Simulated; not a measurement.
# Au6Cl2O3CrCe, r2SCAN +U: a self-consistent calculation at fixed positions

Program: an electronic-structure code (development build), plane waves with its own PAW datasets. The cell is a stack of two films. It was generated, and needn't be a real material.

## Input

Lengths are in Å, energies in eV and positions fractional. Keys for the starting density, mixing and convergence are left out.

```yaml
crystal:
  lattice:
    - [4.006016, 0.034364, 0.056416]
    - [0.034364, 4.008034, 0.012494]
    - [0.189919, 0.04206, 13.348673]
  atoms:
    - { symbol: Au, position: [0.286142, 0.666644, 0.089841] }
    - { symbol: Au, position: [0.270976, 0.671267, 0.418675] }
    - { symbol: Au, position: [0.782412, 0.686578, 0.257887] }
    - { symbol: Au, position: [0.767601, 0.680958, 0.584998] }
    - { symbol: Au, position: [0.258003, 0.17138, 0.247857] }
    - { symbol: Au, position: [0.25959, 0.167517, 0.582542] }
    - { symbol: Cl, position: [0.767693, 0.172366, 0.080452] }
    - { symbol: Cl, position: [0.774287, 0.170975, 0.422074] }
    - { symbol: O, position: [0.965577, 0.59091, 0.770073] }
    - { symbol: O, position: [0.458096, 0.086286, 0.771733] }
    - { symbol: O, position: [0.468066, 0.584798, 0.899174] }
    - { symbol: Cr, position: [0.460876, 0.580128, 0.76858] }
    - { symbol: Ce, position: [0.96663, 0.059253, 0.899632] }
kpoints:
  mp_grid: { grid: [5, 5, 2], shift: [0.0, 0.5, 0.0] }
magnetization:
  spin_polarized: false
scf:
  occupations: { method: fermi_dirac }
  lower_state_search: standard
hamiltonian:
  pseudopotentials: { kind: paw }
  xc: r2scan
  hubbard:
    projectors: atomic
    sites:
      - { species: Ce, l: f, u: 7.07, j: 0.82 }
      - { species: Cr, l: d, u: 1.94, j: 0.72 }
basis:
  ecutwfc: 500
```

## Result

- Free energy: -92822.8299 eV per cell, -7140.2177 eV per atom (its zero depends on the PAW datasets)
- Valence electrons: 172
- Spin: not polarised

Electrons near each atom are the smooth valence density's integral over a sphere (radii in Å: Au 1.40, Cl 1.28, O 0.95, Cr 1.40, Ce 1.40). The spheres may overlap, only waves up to 11 Å⁻¹ are summed, and the values aren't ionic charges.

| Atom | Electrons |
|---|---|
| Au 1 | 17.75 |
| Au 2 | 17.74 |
| Au 3 | 17.81 |
| Au 4 | 17.80 |
| Au 5 | 17.82 |
| Au 6 | 17.76 |
| Cl 7 | 6.32 |
| Cl 8 | 6.22 |
| O 9 | 5.66 |
| O 10 | 5.66 |
| O 11 | 5.70 |
| Cr 12 | 14.27 |
| Ce 13 | 9.14 |

Eigenvalues of the Hubbard occupation matrices (for one spin):

- Cr 12 3d: 0.44 0.50 0.58 0.63 0.66
- Ce 13 4f: 0.01 0.01 0.01 0.01 0.02 0.03 0.44

Long-wave Fourier components of the smooth valence density, as its integral over the cell times exp(-iG·r), in electrons:

| h k l | d, Å | Re | Im |
|---|---|---|---|
| 0 0 1 | 13.345 | -16.2 | -8.32 |
| 0 0 2 | 6.672 | -13.1 | -9.16 |
| 0 0 3 | 4.448 | -12.7 | 11.4 |
| 0 1 0 | 4.008 | -14.8 | 23.4 |
| 1 0 0 | 4.004 | -9.95 | -21.6 |
| 1 0 1 | 3.866 | -9.85 | -9.41 |
| 0 1 1 | 3.845 | 2.89 | -4.90 |
| 0 1 -1 | 3.832 | -4.01 | 3.25 |
| 1 0 -1 | 3.806 | 5.38 | 8.97 |
| 1 0 2 | 3.477 | 4.98 | -5.88 |
| 0 1 2 | 3.445 | 2.31 | -0.24 |
| 0 1 -2 | 3.427 | 6.42 | 3.48 |
| 1 0 -2 | 3.392 | 7.59 | -4.31 |
| 0 0 4 | 3.336 | 3.93 | -25.8 |

This state isn't known to be the ground state.
